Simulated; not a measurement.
# Sn4H8, LDA: a self-consistent calculation at fixed positions

Program: an electronic-structure code (development build), plane waves with its own PAW datasets. The cell is a known structure type with other elements put in, at an estimated volume. It was generated, and needn't be a real material.

## Input

Lengths are in Å, energies in eV and positions fractional. Keys for the starting density, mixing and convergence are left out.

```yaml
crystal:
  lattice:
    - [5.967556, 0.0, 0.0]
    - [0.0, 3.600967, 0.0]
    - [0.0, 0.0, 6.83126]
  atoms:
    - { symbol: Sn, position: [0.26043, 0.25, 0.39014] }
    - { symbol: Sn, position: [0.23957, 0.75, 0.89014] }
    - { symbol: Sn, position: [0.76043, 0.25, 0.10986] }
    - { symbol: Sn, position: [0.73957, 0.75, 0.60986] }
    - { symbol: H, position: [0.138, 0.25, 0.072] }
    - { symbol: H, position: [0.362, 0.75, 0.572] }
    - { symbol: H, position: [0.638, 0.25, 0.428] }
    - { symbol: H, position: [0.862, 0.75, 0.928] }
    - { symbol: H, position: [0.029, 0.25, 0.672] }
    - { symbol: H, position: [0.471, 0.75, 0.172] }
    - { symbol: H, position: [0.529, 0.25, 0.828] }
    - { symbol: H, position: [0.971, 0.75, 0.328] }
kpoints:
  mp_grid: { grid: [3, 5, 3], shift: [0.0, 0.5, 0.0] }
magnetization:
  spin_polarized: false
scf:
  occupations: { method: fermi_dirac }
  lower_state_search: "off"
hamiltonian:
  pseudopotentials: { kind: paw }
  xc: lda
basis:
  ecutwfc: 420
```

## Result

- Free energy: -23637.7123 eV per cell, -1969.8094 eV per atom (its zero depends on the PAW datasets)
- Energy extrapolated to zero smearing: -23637.6850 eV per cell
- Valence electrons: 64
- k-points at the start of the run: 12
- Spin: not polarised

Electrons near each atom are the smooth valence density's integral over a sphere (radii in Å: Sn 1.40, H 0.66). The spheres may overlap, only waves up to 11 Å⁻¹ are summed, and the values aren't ionic charges.

| Atom | Electrons |
|---|---|
| Sn 1 | 12.07 |
| Sn 2 | 12.07 |
| Sn 3 | 12.07 |
| Sn 4 | 12.07 |
| H 5 | 0.59 |
| H 6 | 0.59 |
| H 7 | 0.59 |
| H 8 | 0.59 |
| H 9 | 0.55 |
| H 10 | 0.55 |
| H 11 | 0.55 |
| H 12 | 0.55 |

Long-wave Fourier components of the smooth valence density, as its integral over the cell times exp(-iG·r), in electrons:

| h k l | d, Å | Re | Im |
|---|---|---|---|
| 1 0 1 | 4.494 | 2.52 | 0.00 |
| 1 0 -1 | 4.494 | 2.52 | 0.00 |
| 0 0 2 | 3.416 | 6.97 | 0.00 |
| 0 1 1 | 3.186 | -20.4 | 0.00 |
| 0 1 -1 | 3.186 | 20.4 | 0.00 |
| 2 0 0 | 2.984 | -29.9 | 0.00 |
| 1 0 2 | 2.964 | 29.4 | 0.00 |
| 1 0 -2 | 2.964 | -29.4 | 0.00 |
| 1 1 1 | 2.810 | 22.0 | 0.00 |
| 1 1 -1 | 2.810 | 22.0 | 0.00 |
| 1 -1 1 | 2.810 | -22.0 | 0.00 |
| 1 -1 -1 | 2.810 | -22.0 | 0.00 |
| 2 0 1 | 2.734 | 2.19 | 0.00 |
| 2 0 -1 | 2.734 | -2.19 | 0.00 |

This state isn't known to be the ground state.
